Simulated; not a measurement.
# Rb2F6Ge, PBE: a self-consistent calculation at fixed positions

Program: an electronic-structure code (development build), plane waves with its own PAW datasets. The cell matches entry 4124692 of the Crystallography Open Database, at 1.016 times its volume per atom.

## Input

Lengths are in Å, energies in eV and positions fractional. Keys for the starting density, mixing and convergence are left out.

```yaml
crystal:
  lattice:
    - [5.851659, 0.0, 0.0]
    - [-2.925829, 5.067687, 0.0]
    - [0.0, 0.0, 4.816056]
  atoms:
    - { symbol: Rb, position: [0.3333, 0.6667, 0.695] }
    - { symbol: Rb, position: [0.6667, 0.3333, 0.305] }
    - { symbol: F, position: [0.144, 0.856, 0.213] }
    - { symbol: F, position: [0.144, 0.288, 0.213] }
    - { symbol: F, position: [0.712, 0.856, 0.213] }
    - { symbol: F, position: [0.856, 0.144, 0.787] }
    - { symbol: F, position: [0.288, 0.144, 0.787] }
    - { symbol: F, position: [0.856, 0.712, 0.787] }
    - { symbol: Ge, position: [0.0, 0.0, 0.0] }
kpoints:
  mp_grid: { grid: [4, 4, 4], shift: [0.0, 0.0, 0.5] }
magnetization:
  spin_polarized: false
scf:
  occupations: { method: fermi_dirac }
  lower_state_search: "off"
hamiltonian:
  pseudopotentials: { kind: paw }
  xc: pbe
basis:
  ecutwfc: 420
```

## Result

- Free energy: -15687.6567 eV per cell, -1743.0730 eV per atom (its zero depends on the PAW datasets)
- Energy extrapolated to zero smearing: -15687.6567 eV per cell
- Valence electrons: 74
- k-points at the start of the run: 20
- Spin: not polarised

Electrons near each atom are the smooth valence density's integral over a sphere (radii in Å: Rb 1.40, F 0.96, Ge 1.40). The spheres may overlap, only waves up to 11 Å⁻¹ are summed, and the values aren't ionic charges.

| Atom | Electrons |
|---|---|
| Rb 1 | 7.47 |
| Rb 2 | 7.47 |
| F 3 | 6.76 |
| F 4 | 6.76 |
| F 5 | 6.76 |
| F 6 | 6.76 |
| F 7 | 6.76 |
| F 8 | 6.76 |
| Ge 9 | 15.64 |

Long-wave Fourier components of the smooth valence density, as its integral over the cell times exp(-iG·r), in electrons:

| h k l | d, Å | Re | Im |
|---|---|---|---|
| 0 1 0 | 5.068 | 18.1 | 0.00 |
| 1 0 0 | 5.068 | 18.1 | 0.00 |
| 1 -1 0 | 5.068 | 18.1 | 0.00 |
| 0 0 1 | 4.816 | 16.1 | 0.00 |
| 0 1 1 | 3.491 | 13.3 | 0.00 |
| 0 1 -1 | 3.491 | 15.7 | 0.00 |
| 1 0 1 | 3.491 | 15.7 | 0.00 |
| 1 0 -1 | 3.491 | 13.3 | 0.00 |
| 1 -1 1 | 3.491 | 13.3 | 0.00 |
| 1 -1 -1 | 3.491 | 15.7 | 0.00 |
| 1 1 0 | 2.926 | 8.45 | 0.00 |
| 1 -2 0 | 2.926 | 8.45 | 0.00 |
| 2 -1 0 | 2.926 | 8.45 | 0.00 |
| 0 2 0 | 2.534 | -8.15 | 0.00 |

This state isn't known to be the ground state.
